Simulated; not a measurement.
# LiZnP, r2SCAN: a self-consistent calculation at fixed positions

Program: an electronic-structure code (development build), plane waves with its own PAW datasets. The cell matches entry 1538772 of the Crystallography Open Database, at 1.026 times its volume per atom.

## Input

Lengths are in Å, energies in eV and positions fractional. Keys for the starting density, mixing and convergence are left out.

```yaml
crystal:
  lattice:
    - [0.0, 2.914714, 2.914714]
    - [2.914714, 0.0, 2.914714]
    - [2.914714, 2.914714, 0.0]
  atoms:
    - { symbol: Li, position: [0.75, 0.75, 0.75] }
    - { symbol: Zn, position: [0.25, 0.25, 0.25] }
    - { symbol: P, position: [0.0, 0.0, 0.0] }
kpoints:
  mp_grid: { grid: [5, 5, 5], shift: [0.0, 0.0, 0.0] }
magnetization:
  spin_polarized: false
scf:
  occupations: { method: tetrahedron }
  lower_state_search: "off"
hamiltonian:
  pseudopotentials: { kind: paw }
  xc: r2scan
basis:
  ecutwfc: 500
```

## Result

- Free energy: -4291.8765 eV per cell, -1430.6255 eV per atom (its zero depends on the PAW datasets)
- Valence electrons: 20
- k-points at the start of the run: 10
- Spin: not polarised

Electrons near each atom are the smooth valence density's integral over a sphere (radii in Å: Li 1.40, Zn 1.40, P 1.39). The spheres may overlap, only waves up to 11 Å⁻¹ are summed, and the values aren't ionic charges.

| Atom | Electrons |
|---|---|
| Li 1 | 2.93 |
| Zn 2 | 11.28 |
| P 3 | 4.69 |

Long-wave Fourier components of the smooth valence density, as its integral over the cell times exp(-iG·r), in electrons:

| h k l | d, Å | Re | Im |
|---|---|---|---|
| 0 0 1 | 3.366 | 2.30 | -6.97 |
| 0 1 0 | 3.366 | 2.30 | -6.97 |
| 1 0 0 | 3.366 | 2.30 | -6.97 |
| 1 1 1 | 3.366 | 2.30 | 6.97 |
| 0 1 1 | 2.915 | -8.40 | 0.00 |
| 1 0 1 | 2.915 | -8.40 | 0.00 |
| 1 1 0 | 2.915 | -8.40 | 0.00 |
| 0 1 -1 | 2.061 | 8.41 | 0.00 |
| 1 0 -1 | 2.061 | 8.41 | 0.00 |
| 1 1 2 | 2.061 | 8.41 | 0.00 |
| 1 -1 0 | 2.061 | 8.41 | 0.00 |
| 1 2 1 | 2.061 | 8.41 | 0.00 |
| 2 1 1 | 2.061 | 8.41 | 0.00 |
| 0 1 2 | 1.758 | -0.07 | 4.33 |

This state isn't known to be the ground state.
